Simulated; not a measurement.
# CeSn2Ni2, r2SCAN: a self-consistent calculation at fixed positions

Program: an electronic-structure code (development build), plane waves with its own PAW datasets. The cell matches entry 1525303 of the Crystallography Open Database, at 1.043 times its volume per atom.

## Input

Lengths are in Å, energies in eV and positions fractional. Keys for the starting density, mixing and convergence are left out.

```yaml
crystal:
  lattice:
    - [-2.24939446, 2.24939446, 5.1417628]
    - [2.24939446, -2.24939446, 5.1417628]
    - [2.24939446, 2.24939446, -5.1417628]
  atoms:
    - { symbol: Ce, position: [0.0, 0.0, 0.0] }
    - { symbol: Sn, position: [0.371, 0.371, 0.0] }
    - { symbol: Sn, position: [0.629, 0.629, 0.0] }
    - { symbol: Ni, position: [0.75, 0.25, 0.5] }
    - { symbol: Ni, position: [0.25, 0.75, 0.5] }
kpoints:
  mp_grid: { grid: [5, 5, 6], shift: [0.0, 0.0, 0.5] }
magnetization:
  spin_polarized: false
scf:
  occupations: { method: gaussian, width: 0.0694 }
  lower_state_search: standard
hamiltonian:
  pseudopotentials: { kind: paw }
  xc: r2scan
basis:
  ecutwfc: 500
```

## Result

- Free energy: -30359.4348 eV per cell, -6071.8870 eV per atom (its zero depends on the PAW datasets)
- Energy extrapolated to zero smearing: -30359.4253 eV per cell
- Valence electrons: 76
- k-points at the start of the run: 45
- Spin: not polarised

Electrons near each atom are the smooth valence density's integral over a sphere (radii in Å: Ce 1.40, Sn 1.40, Ni 1.38). The spheres may overlap, only waves up to 11 Å⁻¹ are summed, and the values aren't ionic charges.

| Atom | Electrons |
|---|---|
| Ce 1 | 9.13 |
| Sn 2 | 12.55 |
| Sn 3 | 12.55 |
| Ni 4 | 17.63 |
| Ni 5 | 17.63 |

Long-wave Fourier components of the smooth valence density, as the integral over the cell of the density times exp(-iG·r), in electrons:

| h k l | d, Å | Re | Im |
|---|---|---|---|
| 1 1 -1 | 5.142 | -25.4 | 0.00 |
| 0 1 0 | 4.122 | -7.24 | 0.00 |
| 0 1 -1 | 4.122 | -7.24 | 0.00 |
| 1 0 0 | 4.122 | -7.24 | 0.00 |
| 1 0 -1 | 4.122 | -7.24 | 0.00 |
| 0 0 1 | 3.181 | -6.07 | 0.00 |
| 1 -1 0 | 3.181 | -6.08 | 0.00 |
| 1 2 -2 | 2.727 | 15.1 | 0.00 |
| 1 2 -1 | 2.727 | 15.1 | 0.00 |
| 2 1 -2 | 2.727 | 15.1 | 0.00 |
| 2 1 -1 | 2.727 | 15.1 | 0.00 |
| 0 2 -1 | 2.705 | 28.8 | 0.00 |
| 1 1 0 | 2.705 | 28.8 | 0.00 |
| 1 1 -2 | 2.705 | 28.8 | 0.00 |

This state isn't known to be the ground state. Spin polarisation was switched off, and a magnetic state may lie much lower.
